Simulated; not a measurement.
# Na2Be2Sb2, PBE: a self-consistent calculation at fixed positions

Program: an electronic-structure code (development build), plane waves with its own PAW datasets. The cell is a known structure type with other elements put in, then strained and with its atoms displaced. It was generated, and needn't be a real material.

## Input

Lengths are in Å, energies in eV and positions fractional. Keys for the starting density, mixing and convergence are left out.

```yaml
crystal:
  lattice:
    - [4.003667, 0.035609, -0.000168]
    - [-1.970995, 3.443244, -0.018702]
    - [-0.000393, -0.050811, 9.530372]
  atoms:
    - { symbol: Na, position: [0.003382, 0.005895, 0.001871] }
    - { symbol: Na, position: [0.004736, 0.011484, 0.501074] }
    - { symbol: Be, position: [0.323567, 0.684349, 0.746973] }
    - { symbol: Be, position: [0.652833, 0.323951, 0.247749] }
    - { symbol: Sb, position: [0.324504, 0.64859, 0.25455] }
    - { symbol: Sb, position: [0.652328, 0.334816, 0.740634] }
kpoints:
  mp_grid: { grid: [5, 5, 2], shift: [0.5, 0.0, 0.5] }
magnetization:
  spin_polarized: false
scf:
  occupations: { method: fermi_dirac }
  lower_state_search: "off"
hamiltonian:
  pseudopotentials: { kind: paw }
  xc: pbe
basis:
  ecutwfc: 420
```

## Result

- Free energy: -16128.1522 eV per cell, -2688.0254 eV per atom (its zero depends on the PAW datasets)
- Energy extrapolated to zero smearing: -16128.1504 eV per cell
- Valence electrons: 52
- k-points at the start of the run: 25
- Spin: not polarised

Electrons near each atom are the smooth valence density's integral over a sphere (radii in Å: Na 1.40, Be 1.31, Sb 1.40). The spheres may overlap, only waves up to 11 Å⁻¹ are summed, and the values aren't ionic charges.

| Atom | Electrons |
|---|---|
| Na 1 | 8.22 |
| Na 2 | 8.25 |
| Be 3 | 2.08 |
| Be 4 | 2.08 |
| Sb 5 | 13.40 |
| Sb 6 | 13.40 |

Long-wave Fourier components of the smooth valence density, as the integral over the cell of the density times exp(-iG·r), in electrons:

| h k l | d, Å | Re | Im |
|---|---|---|---|
| 0 0 1 | 9.530 | -1.25 | -0.06 |
| 0 0 2 | 4.765 | -10.9 | -1.10 |
| 1 0 0 | 3.492 | 2.91 | -1.18 |
| 0 1 0 | 3.461 | 2.32 | -1.33 |
| 1 -1 0 | 3.439 | 4.58 | 0.15 |
| 1 0 -1 | 3.285 | 15.6 | 1.00 |
| 1 0 1 | 3.273 | -14.7 | -1.27 |
| 0 1 -1 | 3.264 | -14.2 | -0.35 |
| 0 1 1 | 3.241 | 15.0 | 1.32 |
| 1 -1 1 | 3.240 | 16.4 | 0.28 |
| 1 -1 -1 | 3.229 | -15.6 | -0.14 |
| 0 0 3 | 3.177 | 2.44 | 0.01 |
| 1 0 -2 | 2.824 | 20.9 | 0.24 |
| 0 1 -2 | 2.814 | 23.8 | -0.26 |

This state isn't known to be the ground state.
